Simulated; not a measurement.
# S2C6N2H4, PBE: a self-consistent calculation at fixed positions

Program: an electronic-structure code (development build), plane waves with its own PAW datasets. The cell is a known structure type with other elements put in, then strained and with its atoms displaced. It was generated, and needn't be a real material.

## Input

Lengths are in Å, energies in eV and positions fractional. Keys for the starting density, mixing and convergence are left out.

```yaml
crystal:
  lattice:
    - [3.944983, -0.143494, -0.054777]
    - [-0.65135, 6.759328, 0.285131]
    - [-1.20458, -2.581049, 6.262944]
  atoms:
    - { symbol: S, position: [0.871979, 0.294056, 0.679414] }
    - { symbol: S, position: [0.158345, 0.711767, 0.322925] }
    - { symbol: C, position: [0.945571, 0.457717, 0.535823] }
    - { symbol: C, position: [0.047463, 0.542849, 0.451984] }
    - { symbol: "N", position: [0.622097, 0.086218, 0.89303] }
    - { symbol: "N", position: [0.374194, 0.917243, 0.107999] }
    - { symbol: C, position: [0.60867, 0.88113, 0.847819] }
    - { symbol: C, position: [0.377722, 0.115529, 0.138612] }
    - { symbol: H, position: [0.690988, 0.79052, 0.734025] }
    - { symbol: H, position: [0.298133, 0.210953, 0.267517] }
    - { symbol: C, position: [0.495304, 0.804093, 0.959588] }
    - { symbol: C, position: [0.517608, 0.185966, 0.031477] }
    - { symbol: H, position: [0.47296, 0.651493, 0.925752] }
    - { symbol: H, position: [0.534016, 0.351357, 0.087172] }
kpoints:
  mp_grid: { grid: [5, 3, 3], shift: [0.5, 0.5, 0.0] }
magnetization:
  spin_polarized: false
scf:
  occupations: { method: fermi_dirac }
  lower_state_search: "off"
hamiltonian:
  pseudopotentials: { kind: paw }
  xc: pbe
basis:
  ecutwfc: 420
```

## Result

- Free energy: -4126.7708 eV per cell, -294.7693 eV per atom (its zero depends on the PAW datasets)
- Energy extrapolated to zero smearing: -4126.6718 eV per cell
- Valence electrons: 50
- k-points at the start of the run: 23
- Spin: not polarised

Electrons near each atom are the smooth valence density's integral over a sphere (radii in Å: S 1.32, C 1.06, N 1.02, H 0.66). The spheres may overlap, only waves up to 11 Å⁻¹ are summed, and the values aren't ionic charges.

| Atom | Electrons |
|---|---|
| S 1 | 5.31 |
| S 2 | 5.35 |
| C 3 | 5.02 |
| C 4 | 5.04 |
| N 5 | 5.90 |
| N 6 | 5.69 |
| C 7 | 5.56 |
| C 8 | 5.55 |
| H 9 | 1.05 |
| H 10 | 0.94 |
| C 11 | 5.68 |
| C 12 | 6.01 |
| H 13 | 1.04 |
| H 14 | 0.93 |

Long-wave Fourier components of the smooth valence density, as its integral over the cell times exp(-iG·r), in electrons:

| h k l | d, Å | Re | Im |
|---|---|---|---|
| 0 0 1 | 6.348 | 8.39 | 0.05 |
| 0 1 0 | 6.312 | 5.63 | 0.13 |
| 0 1 -1 | 5.550 | 13.6 | -0.39 |
| 0 1 1 | 3.853 | 18.0 | 0.01 |
| 1 0 0 | 3.808 | -7.62 | -0.28 |
| 1 0 -1 | 3.658 | -7.63 | 0.24 |
| 1 -1 0 | 3.596 | -20.0 | 0.36 |
| 0 1 -2 | 3.343 | 5.72 | 0.03 |
| 0 2 -1 | 3.327 | 1.17 | -0.16 |
| 1 1 -1 | 3.176 | -4.36 | 0.62 |
| 0 0 2 | 3.174 | 4.97 | 0.49 |
| 0 2 0 | 3.156 | -2.00 | -0.11 |
| 1 -1 -1 | 3.154 | 9.03 | -0.36 |
| 1 -1 1 | 3.105 | -9.48 | -0.07 |

This state isn't known to be the ground state.
